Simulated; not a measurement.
# Sn2Pt, a composed functional: a self-consistent calculation at fixed positions

Program: an electronic-structure code (development build), plane waves with its own PAW datasets. The cell matches entry 1539835 of the Crystallography Open Database, at 0.977 times its volume per atom.

## Input

Lengths are in Å, energies in eV and positions fractional. Keys for the starting density, mixing and convergence are left out.

```yaml
crystal:
  lattice:
    - [0.0, 3.19462213, 3.19462213]
    - [3.19462213, 0.0, 3.19462213]
    - [3.19462213, 3.19462213, 0.0]
  atoms:
    - { symbol: Sn, position: [0.25, 0.25, 0.25] }
    - { symbol: Sn, position: [0.75, 0.75, 0.75] }
    - { symbol: Pt, position: [0.0, 0.0, 0.0] }
kpoints:
  mp_grid: { grid: [3, 3, 3], shift: [0, 0, 0] }
magnetization:
  spin_polarized: false
scf:
  occupations: { method: cold, width: 0.1428 }
hamiltonian:
  pseudopotentials: { kind: paw }
  xc:
    exchange: pbe
    correlation: pbe
    exx: { coeff: 0.195, omega: 0.247 }
basis:
  ecutwfc: 420
```

## Result

The hybrid ran on the mesh above. Its free energy and density were then corrected to a 5×5×5 mesh, by adding the change that a PBE run showed between the two meshes.

- Free energy: -24580.9760 eV per cell, -8193.6587 eV per atom (its zero depends on the PAW datasets)
- Valence electrons: 46
- k-points at the start of the run: 4
- Spin: not polarised

Electrons near each atom are the smooth valence density's integral over a sphere (radii in Å: Sn 1.40, Pt 1.40). The spheres may overlap, only waves up to 11 Å⁻¹ are summed, and the values aren't ionic charges.

| Atom | Electrons |
|---|---|
| Sn 1 | 12.30 |
| Sn 2 | 12.30 |
| Pt 3 | 17.20 |

Long-wave Fourier components of the smooth valence density, as its integral over the cell times exp(-iG·r), in electrons:

| h k l | d, Å | Re | Im |
|---|---|---|---|
| 0 0 1 | 3.689 | 12.9 | 0.00 |
| 0 1 0 | 3.689 | 12.9 | 0.00 |
| 1 0 0 | 3.689 | 12.9 | 0.00 |
| 1 1 1 | 3.689 | 12.9 | 0.00 |
| 0 1 1 | 3.195 | -5.64 | 0.00 |
| 1 0 1 | 3.195 | -5.64 | 0.00 |
| 1 1 0 | 3.195 | -5.64 | 0.00 |
| 1 1 2 | 2.259 | 19.8 | 0.00 |
| 1 -1 0 | 2.259 | 19.8 | 0.00 |
| 0 1 -1 | 2.259 | 19.8 | 0.00 |
| 1 0 -1 | 2.259 | 19.8 | 0.00 |
| 1 2 1 | 2.259 | 19.8 | 0.00 |
| 2 1 1 | 2.259 | 19.8 | 0.00 |
| 0 1 2 | 1.926 | 5.83 | 0.00 |

This state isn't known to be the ground state.
